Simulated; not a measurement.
# Se4Tb2Rb2, r2SCAN: a self-consistent calculation at fixed positions

Program: an electronic-structure code (development build), plane waves with its own PAW datasets. The cell is strained, with displaced atoms. It was generated, and needn't be a real material.

## Input

Lengths are in Å, energies in eV and positions fractional. Keys for the starting density, mixing and convergence are left out.

```yaml
crystal:
  lattice:
    - [6.330078, 3.646482, 0.012015]
    - [-2.137851, 3.694676, 0.012605]
    - [0.013362, -2.428234, 7.738529]
  atoms:
    - { symbol: Se, position: [0.083327, 0.237075, 0.711843], spin: 0.0 }
    - { symbol: Se, position: [0.671673, 0.945942, 0.697411], spin: 0.0 }
    - { symbol: Se, position: [0.354481, 0.236774, 0.318883], spin: 0.0 }
    - { symbol: Se, position: [0.889334, 0.62942, 0.312325], spin: 0.0 }
    - { symbol: Tb, position: [0.249954, 0.821894, 0.506455], spin: 6.0 }
    - { symbol: Tb, position: [0.745981, 0.214599, 0.486673], spin: -6.0 }
    - { symbol: Rb, position: [0.997743, 0.031341, 0.038339], spin: 0.0 }
    - { symbol: Rb, position: [0.453169, 0.445244, 0.973933], spin: 0.0 }
kpoints:
  mp_grid: { grid: [3, 5, 3], shift: [0.0, 0.5, 0.0] }
magnetization:
  spin_polarized: true
scf:
  occupations: { method: fermi_dirac }
hamiltonian:
  pseudopotentials: { kind: paw }
  xc: r2scan
basis:
  ecutwfc: 500
```

## Result

- Free energy: -48396.0104 eV per cell, -6049.5013 eV per atom (its zero depends on the PAW datasets)
- Energy extrapolated to zero smearing: -48396.0055 eV per cell
- Valence electrons: 120
- k-points at the start of the run: 23
- Spin: collinear
- Total spin moment of the cell: about 0.0 μB

Electrons near each atom are the smooth valence density's integral over a sphere (radii in Å: Se 1.40, Tb 1.40, Rb 1.40). The spheres may overlap, only waves up to 11 Å⁻¹ are summed, and the values aren't ionic charges. The spin moments are the program's own, from other spheres that don't overlap.

| Atom | Electrons | Spin moment, μB |
|---|---|---|
| Se 1 | 15.24 | 0.00 |
| Se 2 | 15.27 | 0.00 |
| Se 3 | 15.22 | -0.01 |
| Se 4 | 15.22 | 0.00 |
| Tb 5 | 16.74 | 5.90 |
| Tb 6 | 16.83 | -5.88 |
| Rb 7 | 7.53 | 0.00 |
| Rb 8 | 7.48 | 0.00 |

Long-wave Fourier components of the smooth valence density, as its integral over the cell times exp(-iG·r), in electrons:

| h k l | d, Å | Re | Im |
|---|---|---|---|
| 0 0 1 | 7.747 | -39.8 | -0.01 |
| 1 0 0 | 7.220 | 8.23 | 1.38 |
| 1 0 -1 | 5.735 | 3.85 | -3.69 |
| 1 0 1 | 4.922 | -5.01 | -2.02 |
| 0 1 0 | 4.122 | 14.9 | -16.3 |
| 0 1 -1 | 4.109 | -14.3 | -16.1 |
| 0 0 2 | 3.873 | -1.63 | 5.35 |
| 1 0 -2 | 3.652 | -10.0 | 0.61 |
| 1 -1 0 | 3.645 | -0.84 | -0.68 |
| 1 1 -1 | 3.633 | -12.2 | -4.57 |
| 2 0 0 | 3.610 | -18.2 | 5.34 |
| 1 1 0 | 3.517 | -3.38 | 4.83 |
| 1 -1 1 | 3.512 | -9.49 | 3.39 |
| 2 0 -1 | 3.481 | -5.19 | -0.52 |

This state isn't known to be the ground state. An open f shell has many self-consistent states, and a run often ends in a higher one.
